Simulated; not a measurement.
# S4Si2, PBE: a self-consistent calculation at fixed positions

Program: an electronic-structure code (development build), plane waves with its own PAW datasets. The cell is strained, with displaced atoms. It was generated, and needn't be a real material.

## Input

Lengths are in Å, energies in eV and positions fractional. Keys for the starting density, mixing and convergence are left out.

```yaml
crystal:
  lattice:
    - [0.052412, 0.004491, 5.608263]
    - [4.921239, -2.720555, 2.846935]
    - [4.997718, 2.941667, -2.756827]
  atoms:
    - { symbol: S, position: [0.197906, 0.926186, 0.321759] }
    - { symbol: S, position: [0.782212, 0.080092, 0.674061] }
    - { symbol: S, position: [0.290114, 0.328411, 0.904391] }
    - { symbol: S, position: [0.705226, 0.682124, 0.089248] }
    - { symbol: Si, position: [0.22191, 0.021164, 0.981067] }
    - { symbol: Si, position: [0.753909, 0.989925, 0.006417] }
kpoints:
  mp_grid: { grid: [5, 4, 4], shift: [0.0, 0.0, 0.0] }
magnetization:
  spin_polarized: false
scf:
  occupations: { method: fermi_dirac }
  lower_state_search: "off"
hamiltonian:
  pseudopotentials: { kind: paw }
  xc: pbe
basis:
  ecutwfc: 420
```

## Result

- Free energy: -4883.6492 eV per cell, -813.9415 eV per atom (its zero depends on the PAW datasets)
- Energy extrapolated to zero smearing: -4883.6492 eV per cell
- Valence electrons: 32
- k-points at the start of the run: 42
- Spin: not polarised

Electrons near each atom are the smooth valence density's integral over a sphere (radii in Å: S 1.32, Si 1.40). The spheres may overlap, only waves up to 11 Å⁻¹ are summed, and the values aren't ionic charges.

| Atom | Electrons |
|---|---|
| S 1 | 5.36 |
| S 2 | 5.40 |
| S 3 | 5.48 |
| S 4 | 5.50 |
| Si 5 | 3.86 |
| Si 6 | 4.05 |

Long-wave Fourier components of the smooth valence density, as its integral over the cell times exp(-iG·r), in electrons:

| h k l | d, Å | Re | Im |
|---|---|---|---|
| 0 0 1 | 5.015 | 8.22 | 0.27 |
| 0 1 1 | 4.955 | 6.07 | 0.00 |
| 1 1 0 | 4.919 | -0.62 | 0.39 |
| 1 0 -1 | 4.842 | 0.04 | 0.38 |
| 0 1 0 | 4.824 | 8.37 | -0.18 |
| 1 0 0 | 3.986 | 0.32 | 0.14 |
| 1 1 -1 | 3.982 | 0.40 | 0.17 |
| 1 1 1 | 3.176 | -11.1 | -0.29 |
| 1 0 -2 | 3.133 | -10.9 | -0.03 |
| 1 2 0 | 3.076 | 9.99 | -0.14 |
| 1 -1 -1 | 3.040 | 10.3 | 0.52 |
| 0 1 2 | 2.911 | 0.33 | 0.08 |
| 1 2 1 | 2.869 | -0.77 | -0.18 |
| 0 1 -1 | 2.831 | -5.77 | 0.21 |

This state isn't known to be the ground state.
